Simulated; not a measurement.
# Bi2Mo2I2, PBE0: a self-consistent calculation at fixed positions

Program: an electronic-structure code (development build), plane waves with its own PAW datasets. The cell is a known structure type with other elements put in, at an estimated volume. It was generated, and needn't be a real material.

## Input

Lengths are in Å, energies in eV and positions fractional. Keys for the starting density, mixing and convergence are left out.

```yaml
crystal:
  lattice:
    - [4.080021, 0.0, 0.0]
    - [0.0, 4.080021, 0.0]
    - [0.0, 0.0, 9.352056]
  atoms:
    - { symbol: Bi, position: [0.25, 0.25, 0.13358] }
    - { symbol: Bi, position: [0.75, 0.75, 0.86642] }
    - { symbol: Mo, position: [0.25, 0.75, 0.0] }
    - { symbol: Mo, position: [0.75, 0.25, 0.0] }
    - { symbol: I, position: [0.25, 0.25, 0.66586] }
    - { symbol: I, position: [0.75, 0.75, 0.33414] }
kpoints:
  mp_grid: { grid: [3, 3, 1], shift: [0, 0, 0] }
magnetization:
  spin_polarized: false
scf:
  occupations: { method: fermi_dirac }
hamiltonian:
  pseudopotentials: { kind: paw }
  xc: pbe0
basis:
  ecutwfc: 420
```

## Result

The hybrid ran on the mesh above. Its free energy and density were then corrected to a 5×5×2 mesh, by adding the change that a PBE run showed between the two meshes.

- Free energy: -49729.8766 eV per cell, -8288.3128 eV per atom (its zero depends on the PAW datasets)
- Valence electrons: 92
- k-points at the start of the run: 3
- Spin: not polarised

Electrons near each atom are the smooth valence density's integral over a sphere (radii in Å: Bi 1.40, Mo 1.40, I 1.40). The spheres may overlap, only waves up to 11 Å⁻¹ are summed, and the values aren't ionic charges.

| Atom | Electrons |
|---|---|
| Bi 1 | 13.67 |
| Bi 2 | 13.67 |
| Mo 3 | 13.58 |
| Mo 4 | 13.58 |
| I 5 | 15.05 |
| I 6 | 15.05 |

Long-wave Fourier components of the smooth valence density, as its integral over the cell times exp(-iG·r), in electrons:

| h k l | d, Å | Re | Im |
|---|---|---|---|
| 0 0 1 | 9.352 | 28.5 | 0.00 |
| 0 0 2 | 4.676 | 6.10 | 0.00 |
| 0 1 1 | 3.740 | 6.35 | 0.00 |
| 0 1 -1 | 3.740 | -6.35 | 0.00 |
| 1 0 1 | 3.740 | 6.35 | 0.00 |
| 1 0 -1 | 3.740 | -6.35 | 0.00 |
| 0 0 3 | 3.117 | 23.7 | 0.00 |
| 0 1 2 | 3.074 | -34.1 | 0.00 |
| 0 1 -2 | 3.074 | 34.1 | 0.00 |
| 1 0 2 | 3.074 | -34.1 | 0.00 |
| 1 0 -2 | 3.074 | 34.1 | 0.00 |
| 1 1 0 | 2.885 | -19.5 | 0.00 |
| 1 -1 0 | 2.885 | 19.5 | 0.00 |
| 1 1 1 | 2.757 | 14.0 | 0.00 |

This state isn't known to be the ground state.
